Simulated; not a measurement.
# Pb2As2Mg2, r2SCAN: a self-consistent calculation at fixed positions

Program: an electronic-structure code (development build), plane waves with its own PAW datasets. The cell is disordered. It was generated, and needn't be a real material.

## Input

Lengths are in Å, energies in eV and positions fractional. Keys for the starting density, mixing and convergence are left out.

```yaml
crystal:
  lattice:
    - [5.380684, -0.279235, 0.408536]
    - [0.468971, 4.419415, 0.211]
    - [-0.504744, 0.105349, 5.692094]
  atoms:
    - { symbol: Pb, position: [0.749392, 0.1464, 0.262051] }
    - { symbol: Pb, position: [0.976628, 0.074387, 0.784978] }
    - { symbol: As, position: [0.593557, 0.735796, 0.960318] }
    - { symbol: As, position: [0.779931, 0.614034, 0.550989] }
    - { symbol: Mg, position: [0.284454, 0.55973, 0.617698] }
    - { symbol: Mg, position: [0.231494, 0.389037, 0.141084] }
kpoints:
  mp_grid: { grid: [4, 4, 3], shift: [0.5, 0.5, 0.5] }
magnetization:
  spin_polarized: false
scf:
  occupations: { method: gaussian, width: 0.0187 }
  lower_state_search: "off"
hamiltonian:
  pseudopotentials: { kind: paw }
  xc: r2scan
basis:
  ecutwfc: 500
```

## Result

- Free energy: -37421.6850 eV per cell, -6236.9475 eV per atom (its zero depends on the PAW datasets)
- Energy extrapolated to zero smearing: -37421.6845 eV per cell
- Valence electrons: 78
- k-points at the start of the run: 24
- Spin: not polarised

Electrons near each atom are the smooth valence density's integral over a sphere (radii in Å: Pb 1.40, As 1.40, Mg 1.40). The spheres may overlap, only waves up to 11 Å⁻¹ are summed, and the values aren't ionic charges.

| Atom | Electrons |
|---|---|
| Pb 1 | 12.19 |
| Pb 2 | 12.21 |
| As 3 | 14.10 |
| As 4 | 14.21 |
| Mg 5 | 8.98 |
| Mg 6 | 8.91 |

Long-wave Fourier components of the smooth valence density, as its integral over the cell times exp(-iG·r), in electrons:

| h k l | d, Å | Re | Im |
|---|---|---|---|
| 0 0 1 | 5.705 | 0.97 | 6.30 |
| 1 0 0 | 5.394 | 1.75 | 15.8 |
| 0 1 0 | 4.435 | -9.01 | 5.28 |
| 1 0 -1 | 3.953 | -9.73 | -9.95 |
| 1 0 1 | 3.887 | -5.63 | 1.30 |
| 0 1 1 | 3.603 | -3.96 | -2.43 |
| 1 1 0 | 3.527 | -0.15 | -2.65 |
| 0 1 -1 | 3.408 | 23.2 | -0.83 |
| 1 -1 0 | 3.332 | 15.2 | 22.4 |
| 1 1 1 | 3.048 | 8.85 | -0.97 |
| 1 1 -1 | 2.955 | -12.8 | -8.70 |
| 1 -1 -1 | 2.946 | 5.31 | 3.84 |
| 0 0 2 | 2.853 | 2.16 | -10.6 |
| 1 -1 1 | 2.813 | 6.99 | 24.8 |

This state isn't known to be the ground state.
